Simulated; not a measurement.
# Bi2O9SrTa2, r2SCAN: a self-consistent calculation at fixed positions

Program: an electronic-structure code (development build), plane waves with its own PAW datasets. The cell is strained, with displaced atoms. It was generated, and needn't be a real material.

## Input

Lengths are in Å, energies in eV and positions fractional. Keys for the starting density, mixing and convergence are left out.

```yaml
crystal:
  lattice:
    - [-1.81185159, 1.95725209, 12.40995613]
    - [2.0478098, -1.95081508, 12.4458057]
    - [1.8054193, 1.94438279, -12.40895072]
  atoms:
    - { symbol: Bi, position: [0.19740011, 0.19985276, 0.99450706] }
    - { symbol: Bi, position: [0.7940728, 0.78821824, 0.98544094] }
    - { symbol: O, position: [0.49435317, 0.48447066, 0.98318837] }
    - { symbol: O, position: [0.34519396, 0.34297555, 0.99791687] }
    - { symbol: O, position: [0.66844308, 0.66046621, 0.02159521] }
    - { symbol: Sr, position: [0.01117655, 0.01054441, 0.01891375] }
    - { symbol: O, position: [0.73288166, 0.24645518, 0.4772046] }
    - { symbol: O, position: [0.25276411, 0.74847584, 0.4954915] }
    - { symbol: O, position: [0.56930217, 0.08126796, 0.49955377] }
    - { symbol: O, position: [0.06408749, 0.55753266, 0.47291564] }
    - { symbol: O, position: [0.42205596, 0.92063057, 0.4971761] }
    - { symbol: O, position: [0.93053779, 0.42857959, 0.5059946] }
    - { symbol: Ta, position: [0.41250115, 0.41269345, 0.98878267] }
    - { symbol: Ta, position: [0.61275458, 0.57934935, 0.01553585] }
kpoints:
  mp_grid: { grid: [5, 5, 7], shift: [0.5, 0.5, 0.5] }
magnetization:
  spin_polarized: false
scf:
  occupations: { method: fermi_dirac, width: 0.0123 }
  lower_state_search: "off"
hamiltonian:
  pseudopotentials: { kind: paw }
  xc: r2scan
basis:
  ecutwfc: 500
```

## Result

- Free energy: -53393.6826 eV per cell, -3813.8345 eV per atom (its zero depends on the PAW datasets)
- Energy extrapolated to zero smearing: -53393.6826 eV per cell
- Valence electrons: 120
- k-points at the start of the run: 88
- Spin: not polarised

Electrons near each atom are the smooth valence density's integral over a sphere (radii in Å: Bi 1.40, O 0.95, Sr 1.40, Ta 1.40). The spheres may overlap, only waves up to 11 Å⁻¹ are summed, and the values aren't ionic charges.

| Atom | Electrons |
|---|---|
| Bi 1 | 12.55 |
| Bi 2 | 12.59 |
| O 3 | 5.82 |
| O 4 | 5.77 |
| O 5 | 6.00 |
| Sr 6 | 8.09 |
| O 7 | 5.73 |
| O 8 | 5.72 |
| O 9 | 5.88 |
| O 10 | 5.88 |
| O 11 | 5.90 |
| O 12 | 5.88 |
| Ta 13 | 12.45 |
| Ta 14 | 12.93 |

Long-wave Fourier components of the smooth valence density, as the integral over the cell of the density times exp(-iG·r), in electrons:

| h k l | d, Å | Re | Im |
|---|---|---|---|
| 1 1 -1 | 12.426 | 1.78 | -0.13 |
| 2 2 -2 | 6.213 | 6.54 | 0.19 |
| 3 3 -3 | 4.142 | -21.1 | 3.04 |
| 1 0 0 | 3.855 | -12.4 | 0.70 |
| 0 1 -1 | 3.854 | -13.9 | -0.80 |
| 0 1 0 | 3.818 | -13.9 | -1.49 |
| 1 0 -1 | 3.796 | -12.3 | 1.80 |
| 2 1 -1 | 3.530 | -0.65 | -1.78 |
| 1 2 -2 | 3.529 | -5.44 | 1.03 |
| 1 2 -1 | 3.519 | -4.87 | -1.74 |
| 2 1 -2 | 3.468 | -3.58 | 1.20 |
| 4 4 -4 | 3.107 | -13.3 | 0.10 |
| 2 3 -2 | 3.074 | 25.5 | -1.13 |
| 3 2 -2 | 3.070 | 26.4 | -2.05 |

This state isn't known to be the ground state.
